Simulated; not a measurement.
# V2Rb2Br6H, PBE +U: a self-consistent calculation at fixed positions

Program: an electronic-structure code (development build), plane waves with its own PAW datasets. The cell is a crystal's, with a point defect. It was generated, and needn't be a real material. It carries a charge of -2 e.

## Input

Lengths are in Å, energies in eV and positions fractional. Keys for the starting density, mixing and convergence are left out.

```yaml
crystal:
  lattice:
    - [7.541732, 0.023171, -0.034699]
    - [-3.750799, 6.440996, 0.006564]
    - [-0.029416, -0.010557, 6.370566]
  atoms:
    - { symbol: V, position: [0.007195, 0.989458, 0.995954], spin: 2.0 }
    - { symbol: V, position: [0.966059, 0.986016, 0.506521], spin: -2.0 }
    - { symbol: Rb, position: [0.348625, 0.660051, 0.759264], spin: 0.0 }
    - { symbol: Rb, position: [0.67678, 0.337315, 0.252622], spin: 0.0 }
    - { symbol: Br, position: [0.197148, 0.340256, 0.235225], spin: 0.0 }
    - { symbol: Br, position: [0.83144, 0.164603, 0.751074], spin: 0.0 }
    - { symbol: Br, position: [0.65336, 0.842629, 0.251508], spin: 0.0 }
    - { symbol: Br, position: [0.839291, 0.640508, 0.746621], spin: 0.0 }
    - { symbol: Br, position: [0.149751, 0.835357, 0.264841], spin: 0.0 }
    - { symbol: Br, position: [0.324907, 0.172065, 0.733349], spin: 0.0 }
    - { symbol: H, position: [0.687404, 0.354164, 0.85091], spin: 0.0 }
kpoints:
  mp_grid: { grid: [3, 3, 3], shift: [0.0, 0.5, 0.5] }
magnetization:
  spin_polarized: true
scf:
  occupations: { method: methfessel_paxton, width: 0.105 }
hamiltonian:
  pseudopotentials: { kind: paw }
  xc: pbe
  hubbard:
    projectors: all-electron-ortho-atomic
    sites: [{ species: V, l: d, u_eff: 5.54 }]
total_charge: -2
basis:
  ecutwfc: 420
```

## Result

- Free energy: -29066.5740 eV per cell, -2642.4158 eV per atom (its zero depends on the PAW datasets)
- Energy extrapolated to zero smearing: -29066.5740 eV per cell
- Valence electrons: 89
- k-points at the start of the run: 14
- Spin: collinear
- Total spin moment of the cell: about 1.0 μB

Electrons near each atom are the smooth valence density's integral over a sphere (radii in Å: V 1.40, Rb 1.40, Br 1.40, H 0.66). The spheres may overlap, only waves up to 11 Å⁻¹ are summed, and the values aren't ionic charges. The spin moments are the program's own, from other spheres that don't overlap.

| Atom | Electrons | Spin moment, μB |
|---|---|---|
| V 1 | 12.10 | 3.11 |
| V 2 | 12.09 | -2.95 |
| Rb 3 | 7.46 | 0.00 |
| Rb 4 | 7.48 | 0.01 |
| Br 5 | 6.18 | 0.00 |
| Br 6 | 6.22 | 0.03 |
| Br 7 | 6.21 | 0.01 |
| Br 8 | 6.21 | 0.07 |
| Br 9 | 6.23 | 0.01 |
| Br 10 | 6.20 | 0.04 |
| H 11 | 0.62 | 0.30 |

Long-wave Fourier components of the smooth valence density, as the integral over the cell of the density times exp(-iG·r), in electrons:

| h k l | d, Å | Re | Im |
|---|---|---|---|
| 1 0 0 | 6.529 | 20.6 | 2.81 |
| 1 -1 0 | 6.494 | 21.9 | -0.79 |
| 0 1 0 | 6.452 | 20.1 | 0.16 |
| 0 0 1 | 6.370 | 0.17 | 1.51 |
| 1 0 -1 | 4.582 | -1.08 | -2.98 |
| 1 -1 -1 | 4.562 | 1.65 | -1.61 |
| 0 1 -1 | 4.541 | -0.15 | -0.18 |
| 1 0 1 | 4.538 | 1.06 | -1.55 |
| 1 -1 1 | 4.533 | -2.05 | -0.99 |
| 0 1 1 | 4.526 | -2.01 | -1.38 |
| 2 -1 0 | 3.771 | 21.7 | -4.91 |
| 1 1 0 | 3.747 | 22.2 | 2.94 |
| 1 -2 0 | 3.727 | 22.5 | 0.39 |
| 2 0 0 | 3.264 | 2.27 | 3.18 |

This state isn't known to be the ground state.
